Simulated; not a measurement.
# Ba2Zn2F8, PBE: a self-consistent calculation at fixed positions

Program: an electronic-structure code (development build), plane waves with its own PAW datasets. The cell is strained, with displaced atoms. It was generated, and needn't be a real material.

## Input

Lengths are in Å, energies in eV and positions fractional. Keys for the starting density, mixing and convergence are left out.

```yaml
crystal:
  lattice:
    - [4.26184, -0.015308, -0.03111]
    - [2.157446, -7.416094, -0.123872]
    - [0.043278, -0.086962, -5.674009]
  atoms:
    - { symbol: Ba, position: [0.842708, 0.310193, 0.456132] }
    - { symbol: Ba, position: [0.184544, 0.707375, 0.037486] }
    - { symbol: Zn, position: [0.3611, 0.202139, 0.006287] }
    - { symbol: Zn, position: [0.557754, 0.811967, 0.461969] }
    - { symbol: F, position: [0.283467, 0.415608, 0.801843] }
    - { symbol: F, position: [0.667527, 0.612637, 0.298262] }
    - { symbol: F, position: [0.331411, 0.353055, 0.287481] }
    - { symbol: F, position: [0.678159, 0.66688, 0.775615] }
    - { symbol: F, position: [0.454628, 0.013715, 0.631771] }
    - { symbol: F, position: [0.491559, 0.960309, 0.221166] }
    - { symbol: F, position: [0.895455, 0.17205, 0.962229] }
    - { symbol: F, position: [0.083692, 0.81111, 0.492882] }
kpoints:
  mp_grid: { grid: [5, 3, 3], shift: [0.0, 0.0, 0.5] }
magnetization:
  spin_polarized: false
scf:
  occupations: { method: cold, width: 0.0987 }
  lower_state_search: "off"
hamiltonian:
  pseudopotentials: { kind: paw }
  xc: pbe
basis:
  ecutwfc: 420
```

## Result

- Free energy: -25015.9485 eV per cell, -2084.6624 eV per atom (its zero depends on the PAW datasets)
- Energy extrapolated to zero smearing: -25015.9485 eV per cell
- Valence electrons: 100
- k-points at the start of the run: 23
- Spin: not polarised

Electrons near each atom are the smooth valence density's integral over a sphere (radii in Å: Ba 1.40, Zn 1.40, F 0.96). The spheres may overlap, only waves up to 11 Å⁻¹ are summed, and the values aren't ionic charges.

| Atom | Electrons |
|---|---|
| Ba 1 | 7.44 |
| Ba 2 | 7.39 |
| Zn 3 | 11.35 |
| Zn 4 | 13.04 |
| F 5 | 6.71 |
| F 6 | 6.82 |
| F 7 | 6.78 |
| F 8 | 6.72 |
| F 9 | 6.74 |
| F 10 | 6.80 |
| F 11 | 6.68 |
| F 12 | 6.71 |

Long-wave Fourier components of the smooth valence density, as its integral over the cell times exp(-iG·r), in electrons:

| h k l | d, Å | Re | Im |
|---|---|---|---|
| 0 1 0 | 7.406 | 2.99 | 2.95 |
| 0 0 1 | 5.672 | -3.57 | -6.54 |
| 0 1 1 | 4.569 | -1.05 | -19.3 |
| 0 1 -1 | 4.439 | -4.59 | -17.6 |
| 1 1 0 | 4.103 | -18.7 | -5.80 |
| 1 0 0 | 4.088 | -22.0 | -6.25 |
| 0 2 0 | 3.703 | -19.0 | 3.01 |
| 1 1 1 | 3.360 | -0.80 | 12.4 |
| 1 0 1 | 3.326 | 5.18 | -5.15 |
| 1 0 -1 | 3.307 | 4.11 | -15.9 |
| 1 1 -1 | 3.289 | 4.27 | 10.3 |
| 1 2 0 | 3.237 | 5.71 | -3.67 |
| 1 -1 0 | 3.215 | 4.68 | 3.26 |
| 0 2 1 | 3.144 | 3.33 | -18.7 |

This state isn't known to be the ground state.
